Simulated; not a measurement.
# Cr2F10Ca2, a composed functional: a self-consistent calculation at fixed positions

Program: an electronic-structure code (development build), plane waves with its own PAW datasets. The cell is strained, with displaced atoms. It was generated, and needn't be a real material.

## Input

Lengths are in Å, energies in eV and positions fractional. Keys for the starting density, mixing and convergence are left out.

```yaml
crystal:
  lattice:
    - [4.534861, 3.157908, 0.012583]
    - [4.551519, -3.181086, -0.06533]
    - [3.353902, -0.090065, -6.748329]
  atoms:
    - { symbol: Cr, position: [0.997005, 0.004561, 0.99501] }
    - { symbol: Cr, position: [0.985659, 0.003502, 0.493115] }
    - { symbol: F, position: [0.755041, 0.784393, 0.119104] }
    - { symbol: F, position: [0.200347, 0.255885, 0.381275] }
    - { symbol: F, position: [0.247784, 0.203553, 0.880598] }
    - { symbol: F, position: [0.790799, 0.745891, 0.626346] }
    - { symbol: Ca, position: [0.545078, 0.451399, 0.750795] }
    - { symbol: Ca, position: [0.457833, 0.53923, 0.251693] }
    - { symbol: F, position: [0.710721, 0.313443, 0.028545] }
    - { symbol: F, position: [0.692202, 0.285292, 0.465649] }
    - { symbol: F, position: [0.283946, 0.696037, 0.964774] }
    - { symbol: F, position: [0.314606, 0.704349, 0.53] }
    - { symbol: F, position: [0.931164, 0.061354, 0.754504] }
    - { symbol: F, position: [0.076877, 0.932895, 0.244328] }
kpoints:
  mp_grid: { grid: [4, 4, 3], shift: [0.5, 0.5, 0.5] }
magnetization:
  spin_polarized: false
scf:
  occupations: { method: fermi_dirac }
  lower_state_search: "off"
hamiltonian:
  pseudopotentials: { kind: paw }
  xc: { exchange: r2scan, correlation: pbe }
basis:
  ecutwfc: 500
```

## Result

- Free energy: -18521.1101 eV per cell, -1322.9364 eV per atom (its zero depends on the PAW datasets)
- Energy extrapolated to zero smearing: -18520.8389 eV per cell
- Valence electrons: 118
- k-points at the start of the run: 24
- Spin: not polarised

Electrons near each atom are the smooth valence density's integral over a sphere (radii in Å: Cr 1.40, F 0.96, Ca 1.40). The spheres may overlap, only waves up to 11 Å⁻¹ are summed, and the values aren't ionic charges.

| Atom | Electrons |
|---|---|
| Cr 1 | 14.51 |
| Cr 2 | 14.28 |
| F 3 | 6.78 |
| F 4 | 6.78 |
| F 5 | 6.79 |
| F 6 | 6.79 |
| Ca 7 | 8.54 |
| Ca 8 | 8.56 |
| F 9 | 6.80 |
| F 10 | 6.82 |
| F 11 | 6.79 |
| F 12 | 6.79 |
| F 13 | 6.81 |
| F 14 | 6.81 |

Long-wave Fourier components of the smooth valence density, as its integral over the cell times exp(-iG·r), in electrons:

| h k l | d, Å | Re | Im |
|---|---|---|---|
| 0 0 1 | 6.727 | 0.59 | 0.19 |
| 1 0 0 | 5.010 | 16.2 | 1.19 |
| 0 1 0 | 4.979 | 15.3 | -0.59 |
| 0 1 1 | 4.725 | 5.37 | 0.76 |
| 1 0 1 | 4.633 | -4.59 | -0.88 |
| 1 1 1 | 4.478 | -0.27 | -1.37 |
| 1 1 0 | 4.057 | 48.0 | 0.17 |
| 1 0 -1 | 3.597 | 3.93 | -0.41 |
| 0 1 -1 | 3.534 | -1.59 | 0.00 |
| 1 1 2 | 3.468 | 20.9 | 2.69 |
| 0 0 2 | 3.364 | 18.4 | 2.30 |
| 0 1 2 | 3.272 | 37.0 | 0.71 |
| 1 0 2 | 3.202 | 36.1 | 2.12 |
| 1 -1 0 | 3.169 | 39.6 | 0.75 |

This state isn't known to be the ground state.
